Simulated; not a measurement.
# RhSm, r2SCAN: a self-consistent calculation at fixed positions

Program: an electronic-structure code (development build), plane waves with its own PAW datasets. The cell is a known structure type with other elements put in, at an estimated volume. It was generated, and needn't be a real material.

## Input

Lengths are in Å, energies in eV and positions fractional. Keys for the starting density, mixing and convergence are left out.

```yaml
crystal:
  lattice:
    - [3.53552, 0.0, 0.0]
    - [0.0, 3.53552, 0.0]
    - [0.0, 0.0, 3.53552]
  atoms:
    - { symbol: Rh, position: [0.0, 0.0, 0.0] }
    - { symbol: Sm, position: [0.5, 0.5, 0.5] }
kpoints:
  mp_grid: { grid: [5, 5, 5], shift: [0.5, 0.5, 0.5] }
magnetization:
  spin_polarized: false
scf:
  occupations: { method: cold, width: 0.0186 }
hamiltonian:
  pseudopotentials: { kind: paw }
  xc: r2scan
basis:
  ecutwfc: 500
```

## Result

- Free energy: -14669.4959 eV per cell, -7334.7480 eV per atom (its zero depends on the PAW datasets)
- Energy extrapolated to zero smearing: -14669.4958 eV per cell
- Valence electrons: 33
- k-points at the start of the run: 63 (the crystal's symmetry wasn't imposed)
- Spin: not polarised

Electrons near each atom are the smooth valence density's integral over a sphere (radii in Å: Rh 1.40, Sm 1.40). The spheres may overlap, only waves up to 11 Å⁻¹ are summed, and the values aren't ionic charges.

| Atom | Electrons |
|---|---|
| Rh 1 | 16.18 |
| Sm 2 | 13.77 |

Long-wave Fourier components of the smooth valence density, as its integral over the cell times exp(-iG·r), in electrons:

| h k l | d, Å | Re | Im |
|---|---|---|---|
| 0 0 1 | 3.535 | 2.17 | 0.00 |
| 0 1 0 | 3.535 | 2.17 | 0.00 |
| 1 0 0 | 3.535 | 2.17 | 0.00 |
| 0 1 1 | 2.500 | 16.1 | 0.00 |
| 0 1 -1 | 2.500 | 16.1 | 0.00 |
| 1 0 1 | 2.500 | 16.1 | 0.00 |
| 1 0 -1 | 2.500 | 16.1 | 0.00 |
| 1 1 0 | 2.500 | 16.1 | 0.00 |
| 1 -1 0 | 2.500 | 16.1 | 0.00 |
| 1 1 1 | 2.041 | 1.52 | 0.00 |
| 1 1 -1 | 2.041 | 1.52 | 0.00 |
| 1 -1 1 | 2.041 | 1.52 | 0.00 |
| 1 -1 -1 | 2.041 | 1.49 | 0.00 |
| 0 0 2 | 1.768 | 9.34 | 0.00 |

This state isn't known to be the ground state.
